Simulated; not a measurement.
# Li15Cl16, r2SCAN: a self-consistent calculation at fixed positions

Program: an electronic-structure code (development build), plane waves with its own PAW datasets. The cell is a crystal's, with a point defect. It was generated, and needn't be a real material.

## Input

Lengths are in Å, energies in eV and positions fractional. Keys for the starting density, mixing and convergence are left out.

```yaml
crystal:
  lattice:
    - [-5.15194535, 5.15194535, 5.15194535]
    - [5.15194535, -5.15194535, 5.15194535]
    - [5.15194535, 5.15194535, -5.15194535]
  atoms:
    - { symbol: Li, position: [0.0, 0.25, 0.75] }
    - { symbol: Li, position: [0.0, 0.5, 0.5] }
    - { symbol: Li, position: [0.0, 0.75, 0.25] }
    - { symbol: Li, position: [0.25, 0.0, 0.75] }
    - { symbol: Li, position: [0.25, 0.25, 0.5] }
    - { symbol: Li, position: [0.25, 0.5, 0.25] }
    - { symbol: Li, position: [0.25, 0.75, 0.0] }
    - { symbol: Li, position: [0.5, 0.0, 0.5] }
    - { symbol: Li, position: [0.5, 0.25, 0.25] }
    - { symbol: Li, position: [0.5, 0.5, 0.0] }
    - { symbol: Li, position: [0.5, 0.75, 0.75] }
    - { symbol: Li, position: [0.75, 0.0, 0.25] }
    - { symbol: Li, position: [0.75, 0.25, 0.0] }
    - { symbol: Li, position: [0.75, 0.5, 0.75] }
    - { symbol: Li, position: [0.75, 0.75, 0.5] }
    - { symbol: Cl, position: [0.5, 0.5, 0.5] }
    - { symbol: Cl, position: [0.5, 0.75, 0.25] }
    - { symbol: Cl, position: [0.5, 0.0, 0.0] }
    - { symbol: Cl, position: [0.5, 0.25, 0.75] }
    - { symbol: Cl, position: [0.75, 0.5, 0.25] }
    - { symbol: Cl, position: [0.737933259, 0.737933259, 0.0], spin: 0.1667 }
    - { symbol: Cl, position: [0.737933259, 0.0, 0.737933259], spin: 0.1667 }
    - { symbol: Cl, position: [0.75, 0.25, 0.5] }
    - { symbol: Cl, position: [0.0, 0.5, 0.0] }
    - { symbol: Cl, position: [0.0, 0.737933259, 0.737933259], spin: 0.1667 }
    - { symbol: Cl, position: [0.0, 0.0, 0.5] }
    - { symbol: Cl, position: [0.0, 0.262066741, 0.262066741], spin: 0.1667 }
    - { symbol: Cl, position: [0.25, 0.5, 0.75] }
    - { symbol: Cl, position: [0.25, 0.75, 0.5] }
    - { symbol: Cl, position: [0.262066741, 0.0, 0.262066741], spin: 0.1667 }
    - { symbol: Cl, position: [0.262066741, 0.262066741, 0.0], spin: 0.1667 }
kpoints:
  mp_grid: { grid: [3, 3, 3], shift: [0.5, 0.5, 0.5] }
magnetization:
  spin_polarized: true
scf:
  occupations: { method: gaussian, width: 0.0155 }
hamiltonian:
  pseudopotentials: { kind: paw }
  xc: r2scan
basis:
  ecutwfc: 500
```

## Result

- Free energy: -20474.1617 eV per cell, -660.4568 eV per atom (its zero depends on the PAW datasets)
- Energy extrapolated to zero smearing: -20474.1597 eV per cell
- Valence electrons: 157
- k-points at the start of the run: 4
- Spin: collinear
- Total spin moment of the cell: about 1.0 μB

Electrons near each atom are the smooth valence density's integral over a sphere (radii in Å: Li 1.40, Cl 1.28). The spheres may overlap, only waves up to 11 Å⁻¹ are summed, and the values aren't ionic charges. The spin moments are the program's own, from other spheres that don't overlap.

| Atom | Electrons | Spin moment, μB |
|---|---|---|
| Li 1 | 2.60 | 0.00 |
| Li 2 | 2.72 | 0.00 |
| Li 3 | 2.60 | 0.00 |
| Li 4 | 2.60 | 0.00 |
| Li 5 | 2.60 | 0.00 |
| Li 6 | 2.60 | 0.00 |
| Li 7 | 2.60 | 0.00 |
| Li 8 | 2.72 | 0.00 |
| Li 9 | 2.60 | 0.00 |
| Li 10 | 2.72 | 0.00 |
| Li 11 | 2.60 | 0.00 |
| Li 12 | 2.60 | 0.00 |
| Li 13 | 2.60 | 0.00 |
| Li 14 | 2.60 | 0.00 |
| Li 15 | 2.60 | 0.00 |
| Cl 16 | 6.27 | 0.02 |
| Cl 17 | 6.27 | 0.04 |
| Cl 18 | 6.27 | 0.02 |
| Cl 19 | 6.27 | 0.04 |
| Cl 20 | 6.27 | 0.04 |
| Cl 21 | 6.23 | 0.09 |
| Cl 22 | 6.23 | 0.09 |
| Cl 23 | 6.27 | 0.04 |
| Cl 24 | 6.27 | 0.02 |
| Cl 25 | 6.23 | 0.09 |
| Cl 26 | 6.27 | 0.02 |
| Cl 27 | 6.23 | 0.09 |
| Cl 28 | 6.27 | 0.04 |
| Cl 29 | 6.27 | 0.04 |
| Cl 30 | 6.23 | 0.09 |
| Cl 31 | 6.23 | 0.09 |

Long-wave Fourier components of the smooth valence density, as its integral over the cell times exp(-iG·r), in electrons:

| h k l | d, Å | Re | Im |
|---|---|---|---|
| 0 0 1 | 7.286 | -4.46 | 0.00 |
| 0 1 0 | 7.286 | -4.46 | 0.00 |
| 0 1 -1 | 7.286 | -4.46 | 0.00 |
| 1 0 0 | 7.286 | -4.46 | 0.00 |
| 1 0 -1 | 7.286 | -4.46 | 0.00 |
| 1 -1 0 | 7.286 | -4.46 | 0.00 |
| 1 1 -1 | 5.152 | -2.08 | 0.00 |
| 1 -1 1 | 5.152 | -2.08 | 0.00 |
| 1 -1 -1 | 5.152 | -2.08 | 0.00 |
| 0 1 1 | 4.207 | -3.51 | 0.00 |
| 0 1 -2 | 4.207 | -3.51 | 0.00 |
| 0 2 -1 | 4.207 | -3.51 | 0.00 |
| 1 0 1 | 4.207 | -3.51 | 0.00 |
| 1 0 -2 | 4.207 | -3.51 | 0.00 |

This state isn't known to be the ground state.
